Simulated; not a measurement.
# AsICa2La2Au2Ge2, a composed functional: a self-consistent calculation at fixed positions

Program: an electronic-structure code (development build), plane waves with its own PAW datasets. The cell is a stack of two films. It was generated, and needn't be a real material.

## Input

Lengths are in Å, energies in eV and positions fractional. Keys for the starting density, mixing and convergence are left out.

```yaml
crystal:
  lattice:
    - [10.393264, 0.056031, -0.072598]
    - [-0.023932, -4.472692, 0.139218]
    - [-0.042928, -0.192752, 6.214962]
  atoms:
    - { symbol: As, position: [0.233363, 0.502809, 0.209744] }
    - { symbol: I, position: [0.739591, 0.487426, 0.231509] }
    - { symbol: Ca, position: [0.456913, 0.48512, 0.15884] }
    - { symbol: Ca, position: [0.003708, 0.47384, 0.256235] }
    - { symbol: La, position: [0.399436, 0.972082, 0.5518] }
    - { symbol: La, position: [0.899458, 0.976748, 0.559995] }
    - { symbol: Au, position: [0.640757, 0.478487, 0.70375] }
    - { symbol: Au, position: [0.144463, 0.976002, 0.888447] }
    - { symbol: Ge, position: [0.180879, 0.499299, 0.702989] }
    - { symbol: Ge, position: [0.661215, 0.959403, 0.884206] }
kpoints:
  mp_grid: { grid: [2, 4, 3], shift: [0.0, 0.5, 0.0] }
magnetization:
  spin_polarized: false
scf:
  occupations: { method: fermi_dirac }
  lower_state_search: "off"
hamiltonian:
  pseudopotentials: { kind: paw }
  xc: { exchange: rpbe, correlation: lda }
basis:
  ecutwfc: 420
```

## Result

- Free energy: -64002.4903 eV per cell, -6400.2490 eV per atom (its zero depends on the PAW datasets)
- Energy extrapolated to zero smearing: -64002.3702 eV per cell
- Valence electrons: 140
- k-points at the start of the run: 12
- Spin: not polarised

Electrons near each atom are the smooth valence density's integral over a sphere (radii in Å: As 1.40, I 1.40, Ca 1.40, La 1.40, Au 1.40, Ge 1.40). The spheres may overlap, only waves up to 11 Å⁻¹ are summed, and the values aren't ionic charges.

| Atom | Electrons |
|---|---|
| As 1 | 14.32 |
| I 2 | 15.26 |
| Ca 3 | 8.72 |
| Ca 4 | 8.79 |
| La 5 | 8.18 |
| La 6 | 8.27 |
| Au 7 | 17.96 |
| Au 8 | 17.90 |
| Ge 9 | 12.87 |
| Ge 10 | 12.96 |

Long-wave Fourier components of the smooth valence density, as its integral over the cell times exp(-iG·r), in electrons:

| h k l | d, Å | Re | Im |
|---|---|---|---|
| 1 0 0 | 10.392 | -0.97 | -2.06 |
| 0 0 1 | 6.205 | 7.54 | 10.1 |
| 1 0 -1 | 5.360 | 1.05 | -0.53 |
| 1 0 1 | 5.297 | -0.92 | -9.46 |
| 2 0 0 | 5.196 | -27.8 | -38.2 |
| 0 1 0 | 4.466 | -27.5 | 2.52 |
| 1 -1 0 | 4.118 | 5.03 | -1.95 |
| 1 1 0 | 4.088 | 8.80 | -0.98 |
| 2 0 -1 | 4.010 | -40.3 | -19.0 |
| 2 0 1 | 3.958 | 24.0 | -23.0 |
| 0 1 1 | 3.736 | 3.62 | 33.4 |
| 1 -1 -1 | 3.535 | 1.64 | -6.28 |
| 0 1 -1 | 3.523 | 12.2 | -27.8 |
| 1 1 1 | 3.498 | 4.53 | 8.14 |

This state isn't known to be the ground state.
